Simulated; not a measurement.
# O2H2Li2Os8Lu4Si8, PBE: a self-consistent calculation at fixed positions

Program: an electronic-structure code (development build), plane waves with its own PAW datasets. The cell is a stack of two films. It was generated, and needn't be a real material.

## Input

Lengths are in Å, energies in eV and positions fractional. Keys for the starting density, mixing and convergence are left out.

```yaml
crystal:
  lattice:
    - [3.794598, 0.001763, 0.001965]
    - [-0.001945, -4.180929, 0.002002]
    - [0.012166, -0.01124, 23.584108]
  atoms:
    - { symbol: O, position: [0.891632, 0.056186, 0.037711] }
    - { symbol: O, position: [0.401174, 0.652987, 0.107168] }
    - { symbol: H, position: [0.914713, 0.272452, 0.036515] }
    - { symbol: H, position: [0.413992, 0.45426, 0.106281] }
    - { symbol: Li, position: [0.911767, 0.854344, 0.108321] }
    - { symbol: Li, position: [0.408859, 0.877306, 0.031801] }
    - { symbol: Os, position: [0.790167, 0.416251, 0.225605] }
    - { symbol: Os, position: [0.290606, 0.892128, 0.431733] }
    - { symbol: Os, position: [0.795609, 0.407645, 0.644649] }
    - { symbol: Os, position: [0.299822, 0.901232, 0.853537] }
    - { symbol: Os, position: [0.295933, 0.892578, 0.223216] }
    - { symbol: Os, position: [0.81957, 0.419264, 0.430774] }
    - { symbol: Os, position: [0.301914, 0.901446, 0.645683] }
    - { symbol: Os, position: [0.803496, 0.409832, 0.856889] }
    - { symbol: Lu, position: [0.79652, 0.917651, 0.329961] }
    - { symbol: Lu, position: [0.313944, 0.398751, 0.539046] }
    - { symbol: Lu, position: [0.80603, 0.896774, 0.74974] }
    - { symbol: Lu, position: [0.306394, 0.403642, 0.96205] }
    - { symbol: Si, position: [0.815246, 0.893492, 0.173009] }
    - { symbol: Si, position: [0.319841, 0.419338, 0.385402] }
    - { symbol: Si, position: [0.792984, 0.894859, 0.593559] }
    - { symbol: Si, position: [0.316123, 0.403614, 0.800173] }
    - { symbol: Si, position: [0.306848, 0.395999, 0.273489] }
    - { symbol: Si, position: [0.80239, 0.898916, 0.490236] }
    - { symbol: Si, position: [0.282493, 0.396483, 0.696631] }
    - { symbol: Si, position: [0.80947, 0.911399, 0.911954] }
kpoints:
  mp_grid: { grid: [5, 4, 1], shift: [0.0, 0.0, 0.5] }
magnetization:
  spin_polarized: false
scf:
  occupations: { method: fermi_dirac, width: 0.0488 }
  lower_state_search: "off"
hamiltonian:
  pseudopotentials: { kind: paw }
  xc: pbe
basis:
  ecutwfc: 420
```

## Result

- Free energy: -156671.5408 eV per cell, -6025.8285 eV per atom (its zero depends on the PAW datasets)
- Energy extrapolated to zero smearing: -156671.4779 eV per cell
- Valence electrons: 280
- k-points at the start of the run: 11
- Spin: not polarised

Electrons near each atom are the smooth valence density's integral over a sphere (radii in Å: O 0.95, H 0.66, Li 1.40, Os 1.40, Lu 1.40, Si 1.40). The spheres may overlap, only waves up to 11 Å⁻¹ are summed, and the values aren't ionic charges.

| Atom | Electrons |
|---|---|
| O 1 | 5.88 |
| O 2 | 5.94 |
| H 3 | 1.25 |
| H 4 | 1.49 |
| Li 5 | 4.13 |
| Li 6 | 3.30 |
| Os 7 | 15.37 |
| Os 8 | 15.35 |
| Os 9 | 15.38 |
| Os 10 | 15.21 |
| Os 11 | 15.36 |
| Os 12 | 15.44 |
| Os 13 | 15.37 |
| Os 14 | 15.23 |
| Lu 15 | 22.87 |
| Lu 16 | 22.87 |
| Lu 17 | 22.90 |
| Lu 18 | 22.84 |
| Si 19 | 4.80 |
| Si 20 | 4.77 |
| Si 21 | 4.44 |
| Si 22 | 4.25 |
| Si 23 | 4.56 |
| Si 24 | 4.10 |
| Si 25 | 4.45 |
| Si 26 | 4.02 |

Long-wave Fourier components of the smooth valence density, as its integral over the cell times exp(-iG·r), in electrons:

| h k l | d, Å | Re | Im |
|---|---|---|---|
| 0 0 1 | 23.584 | -23.8 | 13.5 |
| 0 0 2 | 11.792 | -12.3 | 22.0 |
| 0 0 3 | 7.861 | 2.48 | 18.8 |
| 0 0 4 | 5.896 | 3.95 | 15.7 |
| 0 0 5 | 4.717 | 15.3 | -15.4 |
| 0 1 0 | 4.181 | 2.07 | 7.97 |
| 0 1 1 | 4.117 | 4.48 | -7.43 |
| 0 1 -1 | 4.116 | -9.70 | 4.44 |
| 0 1 2 | 3.942 | -43.9 | -23.6 |
| 0 1 -2 | 3.939 | -40.3 | -42.9 |
| 0 0 6 | 3.931 | -0.73 | -5.70 |
| 1 0 0 | 3.795 | -0.83 | 0.58 |
| 1 0 1 | 3.747 | 3.81 | -8.62 |
| 1 0 -1 | 3.746 | -8.45 | -6.24 |

This state isn't known to be the ground state.
